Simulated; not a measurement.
# SnNi2Cu, PBE: a self-consistent calculation at fixed positions

Program: an electronic-structure code (development build), plane waves with its own PAW datasets. The cell is a known structure type with other elements put in, at an estimated volume, with no exact symmetry. It was generated, and needn't be a real material.

## Input

Lengths are in Å, energies in eV and positions fractional. Keys for the starting density, mixing and convergence are left out.

```yaml
crystal:
  lattice:
    - [-0.020285, 2.964675, 2.871931]
    - [2.90984, -0.014119, 2.865765]
    - [3.006331, 3.055, -0.11061]
  atoms:
    - { symbol: Sn, position: [0.518617, 0.511511, 0.462796] }
    - { symbol: Ni, position: [0.216974, 0.27113, 0.228402], spin: 1.65, spin_axis: [0.76771, -0.05959, -0.63802] }
    - { symbol: Ni, position: [0.717888, 0.721951, 0.81571], spin: 1.65, spin_axis: [0.17658, -0.85276, -0.49155] }
    - { symbol: Cu, position: [0.997954, 0.95413, 0.001592] }
kpoints:
  mp_grid: { grid: [5, 5, 5], shift: [0.5, 0.5, 0.0] }
magnetization:
  noncollinear: true
  spin_orbit: false
scf:
  occupations: { method: fermi_dirac, width: 0.0635 }
hamiltonian:
  pseudopotentials: { kind: paw }
  xc: pbe
basis:
  ecutwfc: 420
```

## Result

The moments were held by a constraint that the input above leaves out: spin_locking {"lock_directions": true}.

- Free energy: -24328.6368 eV per cell, -6082.1592 eV per atom (its zero depends on the PAW datasets)
- Energy extrapolated to zero smearing: -24328.6231 eV per cell
- Valence electrons: 69
- k-points at the start of the run: 63
- Spin: spinor wavefunctions, with every site's spin moment under 0.01 μB

Electrons near each atom are the smooth valence density's integral over a sphere (radii in Å: Sn 1.40, Ni 1.38, Cu 1.40). The spheres may overlap, only waves up to 11 Å⁻¹ are summed, and the values aren't ionic charges.

| Atom | Electrons |
|---|---|
| Sn 1 | 12.67 |
| Ni 2 | 17.93 |
| Ni 3 | 17.95 |
| Cu 4 | 18.84 |

Long-wave Fourier components of the smooth valence density, as the integral over the cell of the density times exp(-iG·r), in electrons:

| h k l | d, Å | Re | Im |
|---|---|---|---|
| 0 0 1 | 3.543 | 14.5 | -3.42 |
| 1 0 0 | 3.404 | 6.50 | 1.27 |
| 0 1 0 | 3.393 | 1.28 | 4.92 |
| 1 1 1 | 3.370 | 2.20 | 3.69 |
| 1 0 1 | 3.015 | -3.52 | -0.74 |
| 0 1 1 | 2.966 | -4.86 | 8.48 |
| 1 1 0 | 2.921 | -4.39 | -3.24 |
| 1 1 2 | 2.140 | 37.3 | 3.83 |
| 0 1 -1 | 2.135 | 36.6 | 5.02 |
| 1 0 -1 | 2.123 | 37.1 | 5.49 |
| 1 -1 0 | 2.089 | 37.9 | 0.47 |
| 2 1 1 | 2.063 | 36.9 | 9.24 |
| 1 2 1 | 2.042 | 36.2 | 8.49 |
| 1 0 2 | 1.847 | -3.98 | -0.92 |
